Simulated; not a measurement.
# SeTm, RPBE: a self-consistent calculation at fixed positions

Program: an electronic-structure code (development build), plane waves with its own PAW datasets. The cell matches entry 1538049 of the Crystallography Open Database, at 1.021 times its volume per atom.

## Input

Lengths are in Å, energies in eV and positions fractional. Keys for the starting density, mixing and convergence are left out.

```yaml
crystal:
  lattice:
    - [0.0, 2.87258835, 2.87258835]
    - [2.87258835, 0.0, 2.87258835]
    - [2.87258835, 2.87258835, 0.0]
  atoms:
    - { symbol: Se, position: [0.0, 0.0, 0.0] }
    - { symbol: Tm, position: [0.5, 0.5, 0.5] }
kpoints:
  mp_grid: { grid: [5, 5, 5], shift: [0.0, 0.0, 0.0] }
magnetization:
  spin_polarized: false
scf:
  occupations: { method: fermi_dirac }
  lower_state_search: "off"
hamiltonian:
  pseudopotentials: { kind: paw }
  xc: rpbe
basis:
  ecutwfc: 420
```

## Result

- Free energy: -18402.2465 eV per cell, -9201.1233 eV per atom (its zero depends on the PAW datasets)
- Energy extrapolated to zero smearing: -18402.0689 eV per cell
- Valence electrons: 39
- k-points at the start of the run: 10
- Spin: not polarised

Electrons near each atom are the smooth valence density's integral over a sphere (radii in Å: Se 1.40, Tm 1.40). The spheres may overlap, only waves up to 11 Å⁻¹ are summed, and the values aren't ionic charges.

| Atom | Electrons |
|---|---|
| Se 1 | 15.17 |
| Tm 2 | 20.88 |

Long-wave Fourier components of the smooth valence density, as its integral over the cell times exp(-iG·r), in electrons:

| h k l | d, Å | Re | Im |
|---|---|---|---|
| 0 0 1 | 3.317 | -5.05 | 0.00 |
| 0 1 0 | 3.317 | -5.05 | 0.00 |
| 1 0 0 | 3.317 | -5.05 | 0.00 |
| 1 1 1 | 3.317 | -5.05 | 0.00 |
| 0 1 1 | 2.873 | 26.0 | 0.00 |
| 1 0 1 | 2.873 | 26.0 | 0.00 |
| 1 1 0 | 2.873 | 26.0 | 0.00 |
| 0 1 -1 | 2.031 | 19.7 | 0.00 |
| 1 0 -1 | 2.031 | 19.7 | 0.00 |
| 1 1 2 | 2.031 | 19.7 | 0.00 |
| 1 2 1 | 2.031 | 19.7 | 0.00 |
| 1 -1 0 | 2.031 | 19.7 | 0.00 |
| 2 1 1 | 2.031 | 19.7 | 0.00 |
| 0 1 2 | 1.732 | -3.39 | 0.00 |

This state isn't known to be the ground state.
